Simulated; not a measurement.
# K, r2SCAN: a self-consistent calculation at fixed positions

Program: an electronic-structure code (development build), plane waves with its own PAW datasets. The cell is a known structure type with other elements put in, then strained and with its atoms displaced. It was generated, and needn't be a real material.

## Input

Lengths are in Å, energies in eV and positions fractional. Keys for the starting density, mixing and convergence are left out.

```yaml
crystal:
  lattice:
    - [-2.726077, 2.679435, 2.7008]
    - [2.80673, -2.67469, 2.776708]
    - [2.704456, 2.653069, -2.696055]
  atoms:
    - { symbol: K, position: [0.021746, 0.023093, 0.021982] }
kpoints:
  mp_grid: { grid: [5, 5, 5], shift: [0.0, 0.0, 0.5] }
magnetization:
  spin_polarized: false
scf:
  occupations: { method: fermi_dirac, width: 0.0114 }
  lower_state_search: "off"
hamiltonian:
  pseudopotentials: { kind: paw }
  xc: r2scan
basis:
  ecutwfc: 500
```

## Result

- Free energy: -1542.4751 eV per cell, -1542.4751 eV per atom (its zero depends on the PAW datasets)
- Energy extrapolated to zero smearing: -1542.4749 eV per cell
- Valence electrons: 9
- k-points at the start of the run: 63
- Spin: not polarised

Electrons near each atom are the smooth valence density's integral over a sphere (radii in Å: K 1.40). The spheres may overlap, only waves up to 11 Å⁻¹ are summed, and the values aren't ionic charges.

| Atom | Electrons |
|---|---|
| K 1 | 7.79 |

Long-wave Fourier components of the smooth valence density, as its integral over the cell times exp(-iG·r), in electrons:

| h k l | d, Å | Re | Im |
|---|---|---|---|
| 0 1 0 | 3.942 | 6.02 | -0.88 |
| 1 -1 0 | 3.847 | 6.00 | 0.05 |
| 1 0 -1 | 3.828 | 5.98 | 0.01 |
| 1 0 0 | 3.824 | 5.93 | -0.81 |
| 0 1 -1 | 3.817 | 5.97 | -0.04 |
| 0 0 1 | 3.816 | 5.92 | -0.82 |
| 1 -1 -1 | 2.755 | 4.62 | 0.68 |
| 1 1 -1 | 2.738 | 4.60 | -0.67 |
| 1 -1 1 | 2.666 | 4.48 | -0.58 |
| 1 -2 0 | 2.262 | 3.61 | 0.56 |
| 0 2 -1 | 2.251 | 3.58 | -0.55 |
| 0 1 1 | 2.251 | 3.48 | -1.01 |
| 1 1 0 | 2.248 | 3.47 | -1.01 |
| 2 -1 -1 | 2.220 | 3.55 | 0.04 |

This state isn't known to be the ground state.
